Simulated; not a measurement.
# Al2V4F8, r2SCAN: a self-consistent calculation at fixed positions

Program: an electronic-structure code (development build), plane waves with its own PAW datasets. The cell is a known structure type with other elements put in, at an estimated volume. It was generated, and needn't be a real material.

## Input

Lengths are in Å, energies in eV and positions fractional. Keys for the starting density, mixing and convergence are left out.

```yaml
crystal:
  lattice:
    - [0.0, 4.351558, 4.351558]
    - [4.351558, 0.0, 4.351558]
    - [4.351558, 4.351558, 0.0]
  atoms:
    - { symbol: Al, position: [0.0, 0.0, 0.0] }
    - { symbol: Al, position: [0.25, 0.25, 0.25] }
    - { symbol: V, position: [0.625, 0.625, 0.625] }
    - { symbol: V, position: [0.125, 0.625, 0.625] }
    - { symbol: V, position: [0.625, 0.625, 0.125] }
    - { symbol: V, position: [0.625, 0.125, 0.625] }
    - { symbol: F, position: [0.376, 0.376, 0.376] }
    - { symbol: F, position: [0.378, 0.874, 0.874] }
    - { symbol: F, position: [0.376, 0.376, 0.872] }
    - { symbol: F, position: [0.874, 0.378, 0.874] }
    - { symbol: F, position: [0.872, 0.376, 0.376] }
    - { symbol: F, position: [0.874, 0.874, 0.874] }
    - { symbol: F, position: [0.376, 0.872, 0.376] }
    - { symbol: F, position: [0.874, 0.874, 0.378] }
kpoints:
  mp_grid: { grid: [4, 4, 4], shift: [0.0, 0.0, 0.0] }
magnetization:
  spin_polarized: false
scf:
  occupations: { method: cold, width: 0.0652 }
  lower_state_search: "off"
hamiltonian:
  pseudopotentials: { kind: paw }
  xc: r2scan
basis:
  ecutwfc: 500
```

## Result

- Free energy: -19222.7224 eV per cell, -1373.0516 eV per atom (its zero depends on the PAW datasets)
- Energy extrapolated to zero smearing: -19222.7182 eV per cell
- Valence electrons: 114
- k-points at the start of the run: 8
- Spin: not polarised

Electrons near each atom are the smooth valence density's integral over a sphere (radii in Å: Al 1.40, V 1.40, F 0.96). The spheres may overlap, only waves up to 11 Å⁻¹ are summed, and the values aren't ionic charges.

| Atom | Electrons |
|---|---|
| Al 1 | 2.84 |
| Al 2 | 2.84 |
| V 3 | 12.20 |
| V 4 | 12.20 |
| V 5 | 12.20 |
| V 6 | 12.20 |
| F 7 | 6.80 |
| F 8 | 6.80 |
| F 9 | 6.80 |
| F 10 | 6.80 |
| F 11 | 6.80 |
| F 12 | 6.80 |
| F 13 | 6.80 |
| F 14 | 6.80 |

Long-wave Fourier components of the smooth valence density, as its integral over the cell times exp(-iG·r), in electrons:

| h k l | d, Å | Re | Im |
|---|---|---|---|
| 0 0 1 | 5.025 | -14.1 | 14.1 |
| 0 1 0 | 5.025 | -14.1 | 14.1 |
| 1 0 0 | 5.025 | -14.1 | 14.1 |
| 1 1 1 | 5.025 | -14.1 | -14.1 |
| 0 1 -1 | 3.077 | 1.01 | 0.00 |
| 1 0 -1 | 3.077 | 1.01 | 0.00 |
| 1 1 2 | 3.077 | 1.01 | 0.00 |
| 1 -1 0 | 3.077 | 1.01 | 0.00 |
| 1 2 1 | 3.077 | 1.01 | 0.00 |
| 2 1 1 | 3.077 | 1.01 | 0.00 |
| 0 1 2 | 2.624 | 10.8 | 10.8 |
| 0 2 1 | 2.624 | 10.8 | 10.8 |
| 1 0 2 | 2.624 | 10.8 | 10.8 |
| 1 1 -1 | 2.624 | 10.8 | -10.8 |

This state isn't known to be the ground state.
